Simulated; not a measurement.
# Se4C4Au6, r2SCAN: a self-consistent calculation at fixed positions

Program: an electronic-structure code (development build), plane waves with its own PAW datasets. The cell is a known structure type with other elements put in, then strained and with its atoms displaced. It was generated, and needn't be a real material.

## Input

Lengths are in Å, energies in eV and positions fractional. Keys for the starting density, mixing and convergence are left out.

```yaml
crystal:
  lattice:
    - [-4.028472, 4.035172, 4.030437]
    - [4.03119, -4.033361, 4.031345]
    - [4.024578, 4.029467, -4.028626]
  atoms:
    - { symbol: Se, position: [0.51744, 0.53001, 0.541235] }
    - { symbol: Se, position: [0.512832, 0.006011, 0.967699] }
    - { symbol: Se, position: [0.931746, 0.49599, 0.987626] }
    - { symbol: Se, position: [0.997716, 0.957338, 0.515979] }
    - { symbol: C, position: [0.021117, 0.027846, 0.021311] }
    - { symbol: C, position: [0.52486, 0.019137, 0.484277] }
    - { symbol: C, position: [0.498571, 0.503246, 0.015461] }
    - { symbol: C, position: [0.014752, 0.479583, 0.529265] }
    - { symbol: Au, position: [0.244662, 0.587814, 0.314167] }
    - { symbol: Au, position: [0.725006, 0.925608, 0.169653] }
    - { symbol: Au, position: [0.298785, 0.255962, 0.565259] }
    - { symbol: Au, position: [0.217963, 0.758488, 0.947769] }
    - { symbol: Au, position: [0.563545, 0.303431, 0.253407] }
    - { symbol: Au, position: [0.939512, 0.202634, 0.759872] }
kpoints:
  mp_grid: { grid: [3, 3, 3], shift: [0.0, 0.0, 0.0] }
magnetization:
  spin_polarized: false
scf:
  occupations: { method: fermi_dirac }
  lower_state_search: "off"
hamiltonian:
  pseudopotentials: { kind: paw }
  xc: r2scan
basis:
  ecutwfc: 500
```

## Result

- Free energy: -101870.8781 eV per cell, -7276.4913 eV per atom (its zero depends on the PAW datasets)
- Energy extrapolated to zero smearing: -101870.7575 eV per cell
- Valence electrons: 194
- k-points at the start of the run: 14
- Spin: not polarised

Electrons near each atom are the smooth valence density's integral over a sphere (radii in Å: Se 1.40, C 1.06, Au 1.40). The spheres may overlap, only waves up to 11 Å⁻¹ are summed, and the values aren't ionic charges.

| Atom | Electrons |
|---|---|
| Se 1 | 15.91 |
| Se 2 | 16.56 |
| Se 3 | 15.74 |
| Se 4 | 15.68 |
| C 5 | 3.00 |
| C 6 | 3.05 |
| C 7 | 3.04 |
| C 8 | 3.04 |
| Au 9 | 18.06 |
| Au 10 | 18.30 |
| Au 11 | 18.29 |
| Au 12 | 18.19 |
| Au 13 | 18.16 |
| Au 14 | 18.25 |

Long-wave Fourier components of the smooth valence density, as its integral over the cell times exp(-iG·r), in electrons:

| h k l | d, Å | Re | Im |
|---|---|---|---|
| 1 0 0 | 5.703 | -4.70 | -10.9 |
| 1 -1 0 | 5.702 | -5.75 | 14.4 |
| 0 1 0 | 5.700 | 0.02 | -11.0 |
| 0 1 -1 | 5.700 | -0.96 | 14.4 |
| 0 0 1 | 5.697 | 2.82 | -9.10 |
| 1 0 -1 | 5.697 | -3.78 | -9.63 |
| 1 -1 1 | 4.032 | -60.4 | 4.83 |
| 1 1 -1 | 4.031 | -58.5 | -7.51 |
| 1 -1 -1 | 4.028 | -55.0 | -3.92 |
| 2 -1 0 | 3.293 | -11.1 | 20.2 |
| 1 -2 1 | 3.292 | -11.0 | -24.5 |
| 0 2 -1 | 3.292 | -9.70 | 20.9 |
| 1 1 0 | 3.292 | 16.0 | 22.7 |
| 1 0 1 | 3.291 | 11.8 | 35.4 |

This state isn't known to be the ground state.
